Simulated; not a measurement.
# Sb3Ti2Ni, PBE0: a self-consistent calculation at fixed positions

Program: an electronic-structure code (development build), plane waves with its own PAW datasets. The cell is a known structure type with other elements put in, at an estimated volume. It was generated, and needn't be a real material.

## Input

Lengths are in Å, energies in eV and positions fractional. Keys for the starting density, mixing and convergence are left out.

```yaml
crystal:
  lattice:
    - [3.961189, 0.0, 0.0]
    - [0.0, 3.961189, 0.0]
    - [0.0, 0.0, 8.726872]
  atoms:
    - { symbol: Sb, position: [0.0, 0.5, 0.3835] }
    - { symbol: Sb, position: [0.5, 0.0, 0.6165] }
    - { symbol: Ti, position: [0.0, 0.5, 0.7315] }
    - { symbol: Ti, position: [0.5, 0.0, 0.2685] }
    - { symbol: Sb, position: [0.5, 0.5, 0.0] }
    - { symbol: Ni, position: [0.0, 0.0, 0.0] }
kpoints:
  mp_grid: { grid: [3, 3, 1], shift: [0, 0, 0] }
magnetization:
  spin_polarized: false
scf:
  occupations: { method: methfessel_paxton, width: 0.1122 }
hamiltonian:
  pseudopotentials: { kind: paw }
  xc: pbe0
basis:
  ecutwfc: 420
```

## Result

The hybrid ran on the mesh above. Its free energy and density were then corrected to a 5×5×2 mesh, by adding the change that a PBE run showed between the two meshes.

- Free energy: -30301.0916 eV per cell, -5050.1819 eV per atom (its zero depends on the PAW datasets)
- Valence electrons: 87
- k-points at the start of the run: 3
- Spin: not polarised

Electrons near each atom are the smooth valence density's integral over a sphere (radii in Å: Sb 1.40, Ti 1.40, Ni 1.38). The spheres may overlap, only waves up to 11 Å⁻¹ are summed, and the values aren't ionic charges.

| Atom | Electrons |
|---|---|
| Sb 1 | 13.07 |
| Sb 2 | 13.07 |
| Ti 3 | 10.50 |
| Ti 4 | 10.50 |
| Sb 5 | 13.06 |
| Ni 6 | 17.37 |

Long-wave Fourier components of the smooth valence density, as its integral over the cell times exp(-iG·r), in electrons:

| h k l | d, Å | Re | Im |
|---|---|---|---|
| 0 0 1 | 8.727 | 7.99 | 0.00 |
| 0 0 2 | 4.363 | 11.7 | 0.00 |
| 0 1 0 | 3.961 | 4.43 | 0.00 |
| 1 0 0 | 3.961 | 4.43 | 0.00 |
| 0 1 1 | 3.607 | 4.61 | -2.61 |
| 0 1 -1 | 3.607 | 4.61 | 2.61 |
| 1 0 1 | 3.607 | 4.61 | 2.61 |
| 1 0 -1 | 3.607 | 4.61 | -2.61 |
| 0 1 2 | 2.933 | 4.87 | -14.0 |
| 0 1 -2 | 2.933 | 4.87 | 14.0 |
| 1 0 2 | 2.933 | 4.87 | 14.0 |
| 1 0 -2 | 2.933 | 4.87 | -14.0 |
| 0 0 3 | 2.909 | 37.0 | 0.00 |
| 1 1 0 | 2.801 | -8.60 | 0.00 |

This state isn't known to be the ground state.
